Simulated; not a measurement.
# TiCoSn, PBEsol: a self-consistent calculation at fixed positions

Program: an electronic-structure code (development build), plane waves with its own PAW datasets. The cell is strained, with displaced atoms. It was generated, and needn't be a real material.

## Input

Lengths are in Å, energies in eV and positions fractional. Keys for the starting density, mixing and convergence are left out.

```yaml
crystal:
  lattice:
    - [0.06798, 2.916923, 2.95523]
    - [3.05041, -0.01032, 3.033529]
    - [2.969937, 2.914749, 0.070154]
  atoms:
    - { symbol: Ti, position: [0.25041, 0.254822, 0.236112] }
    - { symbol: Co, position: [0.996106, 0.006902, 0.9987] }
    - { symbol: Sn, position: [0.512498, 0.497882, 0.506843] }
kpoints:
  mp_grid: { grid: [5, 5, 5], shift: [0.0, 0.5, 0.0] }
magnetization:
  spin_polarized: false
scf:
  occupations: { method: fermi_dirac }
  lower_state_search: "off"
hamiltonian:
  pseudopotentials: { kind: paw }
  xc: pbesol
basis:
  ecutwfc: 420
```

## Result

- Free energy: -13515.4949 eV per cell, -4505.1650 eV per atom (its zero depends on the PAW datasets)
- Energy extrapolated to zero smearing: -13515.4451 eV per cell
- Valence electrons: 43
- k-points at the start of the run: 63
- Spin: not polarised

Electrons near each atom are the smooth valence density's integral over a sphere (radii in Å: Ti 1.40, Co 1.39, Sn 1.40). The spheres may overlap, only waves up to 11 Å⁻¹ are summed, and the values aren't ionic charges.

| Atom | Electrons |
|---|---|
| Ti 1 | 11.42 |
| Co 2 | 16.67 |
| Sn 3 | 12.64 |

Long-wave Fourier components of the smooth valence density, as its integral over the cell times exp(-iG·r), in electrons:

| h k l | d, Å | Re | Im |
|---|---|---|---|
| 0 1 0 | 3.472 | 4.07 | -8.81 |
| 1 1 1 | 3.456 | 3.94 | 8.91 |
| 1 0 0 | 3.353 | 4.38 | -6.86 |
| 0 0 1 | 3.350 | 5.09 | -7.36 |
| 0 1 1 | 2.973 | 13.3 | -1.11 |
| 1 1 0 | 2.957 | 13.3 | -0.52 |
| 1 0 1 | 2.921 | 13.2 | -1.17 |
| 1 2 1 | 2.151 | 21.1 | -0.97 |
| 1 -1 0 | 2.088 | 20.4 | 0.31 |
| 0 1 -1 | 2.081 | 20.4 | -0.80 |
| 1 1 2 | 2.079 | 20.3 | -0.14 |
| 2 1 1 | 2.075 | 20.3 | -0.62 |
| 1 0 -1 | 2.046 | 20.0 | -0.47 |
| 0 2 1 | 1.817 | 4.05 | 3.57 |

This state isn't known to be the ground state.
